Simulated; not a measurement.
# B6Cr2Th, PBE: a self-consistent calculation at fixed positions

Program: an electronic-structure code (development build), plane waves with its own PAW datasets. The cell is strained, with displaced atoms. It was generated, and needn't be a real material.

## Input

Lengths are in Å, energies in eV and positions fractional. Keys for the starting density, mixing and convergence are left out.

```yaml
crystal:
  lattice:
    - [-1.559875, 3.240198, 4.117641]
    - [3.105393, -0.00177, -0.004026]
    - [1.556182, 3.224922, -4.106998]
  atoms:
    - { symbol: B, position: [0.5421, 0.296825, 0.931707] }
    - { symbol: B, position: [0.063348, 0.309832, 0.449596] }
    - { symbol: B, position: [0.459973, 0.714193, 0.059534] }
    - { symbol: B, position: [0.938391, 0.676124, 0.554712] }
    - { symbol: Cr, position: [0.349895, 0.863183, 0.655074] }
    - { symbol: Cr, position: [0.65373, 0.138776, 0.360843] }
    - { symbol: Th, position: [0.003311, 0.984321, 0.003221] }
    - { symbol: B, position: [0.649148, 0.488822, 0.636657] }
    - { symbol: B, position: [0.349982, 0.514953, 0.350156] }
kpoints:
  mp_grid: { grid: [4, 6, 4], shift: [0.0, 0.5, 0.5] }
magnetization:
  spin_polarized: false
scf:
  occupations: { method: fermi_dirac }
  lower_state_search: "off"
hamiltonian:
  pseudopotentials: { kind: paw }
  xc: pbe
basis:
  ecutwfc: 420
```

## Result

- Free energy: -20929.6830 eV per cell, -2325.5203 eV per atom (its zero depends on the PAW datasets)
- Energy extrapolated to zero smearing: -20929.6320 eV per cell
- Valence electrons: 58
- k-points at the start of the run: 48
- Spin: not polarised

Electrons near each atom are the smooth valence density's integral over a sphere (radii in Å: B 1.15, Cr 1.40, Th 1.40). The spheres may overlap, only waves up to 11 Å⁻¹ are summed, and the values aren't ionic charges.

| Atom | Electrons |
|---|---|
| B 1 | 3.41 |
| B 2 | 3.43 |
| B 3 | 3.44 |
| B 4 | 3.46 |
| Cr 5 | 14.46 |
| Cr 6 | 14.45 |
| Th 7 | 8.85 |
| B 8 | 3.56 |
| B 9 | 3.49 |

Long-wave Fourier components of the smooth valence density, as the integral over the cell of the density times exp(-iG·r), in electrons:

| h k l | d, Å | Re | Im |
|---|---|---|---|
| 1 0 0 | 5.090 | -8.86 | -0.01 |
| 0 0 1 | 5.074 | -9.51 | 0.63 |
| 1 0 -1 | 4.110 | -2.51 | -0.35 |
| 1 0 1 | 3.232 | 17.1 | -1.47 |
| 1 -1 -1 | 2.908 | 8.69 | 0.19 |
| 0 1 0 | 2.902 | 11.0 | 0.29 |
| 1 -1 0 | 2.800 | -13.5 | -0.28 |
| 0 1 1 | 2.798 | -12.4 | 1.34 |
| 2 0 0 | 2.545 | -0.32 | -0.02 |
| 0 0 2 | 2.537 | 0.61 | 0.35 |
| 2 0 -1 | 2.526 | 17.4 | 0.37 |
| 1 0 -2 | 2.520 | 16.5 | 1.64 |
| 2 -1 -1 | 2.318 | 8.61 | -0.01 |
| 1 -1 -2 | 2.314 | 8.36 | 0.30 |

This state isn't known to be the ground state. Spin polarisation was switched off, and a magnetic state may lie much lower.
